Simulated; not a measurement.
# Zn2O2CaP2F, r2SCAN: a self-consistent calculation at fixed positions

Program: an electronic-structure code (development build), plane waves with its own PAW datasets. The cell is a crystal's, with a point defect. It was generated, and needn't be a real material.

## Input

Lengths are in Å, energies in eV and positions fractional. Keys for the starting density, mixing and convergence are left out.

```yaml
crystal:
  lattice:
    - [2.705765, 4.673522, 0.045409]
    - [-2.681084, 4.659272, 0.004231]
    - [0.060972, 0.042436, 7.929023]
  atoms:
    - { symbol: Zn, position: [0.675808, 0.660151, 0.71931] }
    - { symbol: Zn, position: [0.351362, 0.334061, 0.289542] }
    - { symbol: O, position: [0.686703, 0.661813, 0.458109] }
    - { symbol: O, position: [0.319867, 0.358436, 0.532179] }
    - { symbol: Ca, position: [0.946533, 0.045043, 0.005717] }
    - { symbol: P, position: [0.627133, 0.675623, 0.262566] }
    - { symbol: P, position: [0.354165, 0.297467, 0.775214] }
    - { symbol: F, position: [0.139249, 0.903925, 0.494858] }
kpoints:
  mp_grid: { grid: [4, 4, 3], shift: [0.0, 0.0, 0.5] }
magnetization:
  spin_polarized: false
scf:
  occupations: { method: fermi_dirac }
  lower_state_search: "off"
hamiltonian:
  pseudopotentials: { kind: paw }
  xc: r2scan
total_charge: -2
basis:
  ecutwfc: 500
```

## Result

- Free energy: -11926.3762 eV per cell, -1490.7970 eV per atom (its zero depends on the PAW datasets)
- Energy extrapolated to zero smearing: -11926.3279 eV per cell
- Valence electrons: 65
- k-points at the start of the run: 26
- Spin: not polarised

Electrons near each atom are the smooth valence density's integral over a sphere (radii in Å: Zn 1.40, O 0.95, Ca 1.40, P 1.39, F 0.96). The spheres may overlap, only waves up to 11 Å⁻¹ are summed, and the values aren't ionic charges.

| Atom | Electrons |
|---|---|
| Zn 1 | 10.95 |
| Zn 2 | 11.14 |
| O 3 | 5.81 |
| O 4 | 5.58 |
| Ca 5 | 8.27 |
| P 6 | 5.24 |
| P 7 | 4.26 |
| F 8 | 6.65 |

Long-wave Fourier components of the smooth valence density, as its integral over the cell times exp(-iG·r), in electrons:

| h k l | d, Å | Re | Im |
|---|---|---|---|
| 0 0 1 | 7.928 | -14.1 | -0.76 |
| 1 0 0 | 4.676 | -8.05 | -1.91 |
| 1 1 0 | 4.666 | -4.02 | -0.66 |
| 0 1 0 | 4.655 | -6.73 | 1.54 |
| 1 0 1 | 4.061 | -1.37 | 8.18 |
| 1 1 1 | 4.040 | 17.0 | -0.50 |
| 0 1 -1 | 4.028 | 17.9 | -5.65 |
| 1 1 -1 | 4.003 | -2.56 | 3.44 |
| 0 1 1 | 4.000 | -0.01 | -6.13 |
| 1 0 -1 | 3.995 | 17.9 | 5.59 |
| 0 0 2 | 3.964 | -0.34 | 2.70 |
| 1 0 2 | 3.052 | 18.9 | -5.35 |
| 1 1 2 | 3.037 | 12.3 | -1.40 |
| 0 1 -2 | 3.030 | 11.6 | 2.30 |

This state isn't known to be the ground state.
